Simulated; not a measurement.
# CsCdCl3, BLYP: a self-consistent calculation at fixed positions

Program: an electronic-structure code (development build), plane waves with its own PAW datasets. The cell is a known structure type with other elements put in, then strained and with its atoms displaced. It was generated, and needn't be a real material.

## Input

Lengths are in Å, energies in eV and positions fractional. Keys for the starting density, mixing and convergence are left out.

```yaml
crystal:
  lattice:
    - [5.691411, -0.043645, -0.001643]
    - [-0.043645, 5.28009, 0.137576]
    - [-0.001643, 0.137576, 5.544952]
  atoms:
    - { symbol: Cs, position: [0.999851, 0.024433, 0.965889] }
    - { symbol: Cd, position: [0.498896, 0.477344, 0.508876] }
    - { symbol: Cl, position: [0.965292, 0.501435, 0.507133] }
    - { symbol: Cl, position: [0.432123, 0.012907, 0.501904] }
    - { symbol: Cl, position: [0.467045, 0.487172, 0.010373] }
kpoints:
  mp_grid: { grid: [3, 4, 3], shift: [0.0, 0.0, 0.5] }
magnetization:
  spin_polarized: false
scf:
  occupations: { method: fermi_dirac }
  lower_state_search: "off"
hamiltonian:
  pseudopotentials: { kind: paw }
  xc: blyp
basis:
  ecutwfc: 420
```

## Result

- Free energy: -17220.6434 eV per cell, -3444.1287 eV per atom (its zero depends on the PAW datasets)
- Energy extrapolated to zero smearing: -17220.6433 eV per cell
- Valence electrons: 50
- k-points at the start of the run: 19
- Spin: not polarised

Electrons near each atom are the smooth valence density's integral over a sphere (radii in Å: Cs 1.40, Cd 1.40, Cl 1.28). The spheres may overlap, only waves up to 11 Å⁻¹ are summed, and the values aren't ionic charges.

| Atom | Electrons |
|---|---|
| Cs 1 | 6.67 |
| Cd 2 | 18.48 |
| Cl 3 | 6.18 |
| Cl 4 | 6.21 |
| Cl 5 | 6.18 |

Long-wave Fourier components of the smooth valence density, as its integral over the cell times exp(-iG·r), in electrons:

| h k l | d, Å | Re | Im |
|---|---|---|---|
| 1 0 0 | 5.691 | -16.4 | -2.47 |
| 0 0 1 | 5.540 | -17.0 | 2.24 |
| 0 1 0 | 5.275 | -16.7 | -4.23 |
| 1 0 1 | 3.970 | 14.8 | 0.61 |
| 1 0 -1 | 3.969 | 15.0 | -0.55 |
| 0 1 1 | 3.921 | 15.1 | 1.75 |
| 1 -1 0 | 3.900 | 15.6 | -4.21 |
| 1 1 0 | 3.838 | 15.0 | 0.36 |
| 0 1 -1 | 3.727 | 14.3 | 1.27 |
| 1 -1 -1 | 3.247 | 0.49 | 4.71 |
| 1 1 1 | 3.211 | 0.77 | 1.66 |
| 1 -1 1 | 3.134 | 0.24 | 6.52 |
| 1 1 -1 | 3.102 | 0.09 | -0.43 |
| 2 0 0 | 2.845 | 23.7 | 5.32 |

This state isn't known to be the ground state.
